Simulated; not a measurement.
# O6SrCa2Re, r2SCAN: a self-consistent calculation at fixed positions

Program: an electronic-structure code (development build), plane waves with its own PAW datasets. The cell is a known structure type with other elements put in, at an estimated volume. It was generated, and needn't be a real material.

## Input

Lengths are in Å, energies in eV and positions fractional. Keys for the starting density, mixing and convergence are left out.

```yaml
crystal:
  lattice:
    - [0.0, 4.09397826, 4.09397826]
    - [4.09397826, 0.0, 4.09397826]
    - [4.09397826, 4.09397826, 0.0]
  atoms:
    - { symbol: O, position: [0.75, 0.25, 0.25] }
    - { symbol: O, position: [0.25, 0.75, 0.25] }
    - { symbol: O, position: [0.25, 0.75, 0.75] }
    - { symbol: O, position: [0.75, 0.25, 0.75] }
    - { symbol: O, position: [0.25, 0.25, 0.75] }
    - { symbol: O, position: [0.75, 0.75, 0.25] }
    - { symbol: Sr, position: [0.5, 0.5, 0.5] }
    - { symbol: Ca, position: [0.25, 0.25, 0.25] }
    - { symbol: Ca, position: [0.75, 0.75, 0.75] }
    - { symbol: Re, position: [0.0, 0.0, 0.0] }
kpoints:
  mp_grid: { grid: [4, 4, 4], shift: [0.0, 0.0, 0.0] }
magnetization:
  spin_polarized: false
scf:
  occupations: { method: fermi_dirac }
  lower_state_search: "off"
hamiltonian:
  pseudopotentials: { kind: paw }
  xc: r2scan
basis:
  ecutwfc: 500
```

## Result

- Free energy: -21494.0154 eV per cell, -2149.4015 eV per atom (its zero depends on the PAW datasets)
- Energy extrapolated to zero smearing: -21493.9452 eV per cell
- Valence electrons: 81
- k-points at the start of the run: 8
- Spin: not polarised

Electrons near each atom are the smooth valence density's integral over a sphere (radii in Å: O 0.95, Sr 1.40, Ca 1.40, Re 1.40). The spheres may overlap, only waves up to 11 Å⁻¹ are summed, and the values aren't ionic charges.

| Atom | Electrons |
|---|---|
| O 1 | 5.71 |
| O 2 | 5.71 |
| O 3 | 5.71 |
| O 4 | 5.71 |
| O 5 | 5.71 |
| O 6 | 5.71 |
| Sr 7 | 9.36 |
| Ca 8 | 8.20 |
| Ca 9 | 8.20 |
| Re 10 | 13.72 |

Long-wave Fourier components of the smooth valence density, as its integral over the cell times exp(-iG·r), in electrons:

| h k l | d, Å | Re | Im |
|---|---|---|---|
| 0 0 1 | 4.727 | 4.03 | 0.00 |
| 0 1 0 | 4.727 | 4.03 | 0.00 |
| 1 0 0 | 4.727 | 4.03 | 0.00 |
| 1 1 1 | 4.727 | 4.03 | 0.00 |
| 0 1 1 | 4.094 | 13.6 | 0.00 |
| 1 0 1 | 4.094 | 13.6 | 0.00 |
| 1 1 0 | 4.094 | 13.6 | 0.00 |
| 0 1 -1 | 2.895 | 14.2 | 0.00 |
| 1 0 -1 | 2.895 | 14.2 | 0.00 |
| 1 1 2 | 2.895 | 14.2 | 0.00 |
| 1 -1 0 | 2.895 | 14.2 | 0.00 |
| 1 2 1 | 2.895 | 14.2 | 0.00 |
| 2 1 1 | 2.895 | 14.2 | 0.00 |
| 0 1 2 | 2.469 | 2.67 | 0.00 |

This state isn't known to be the ground state.
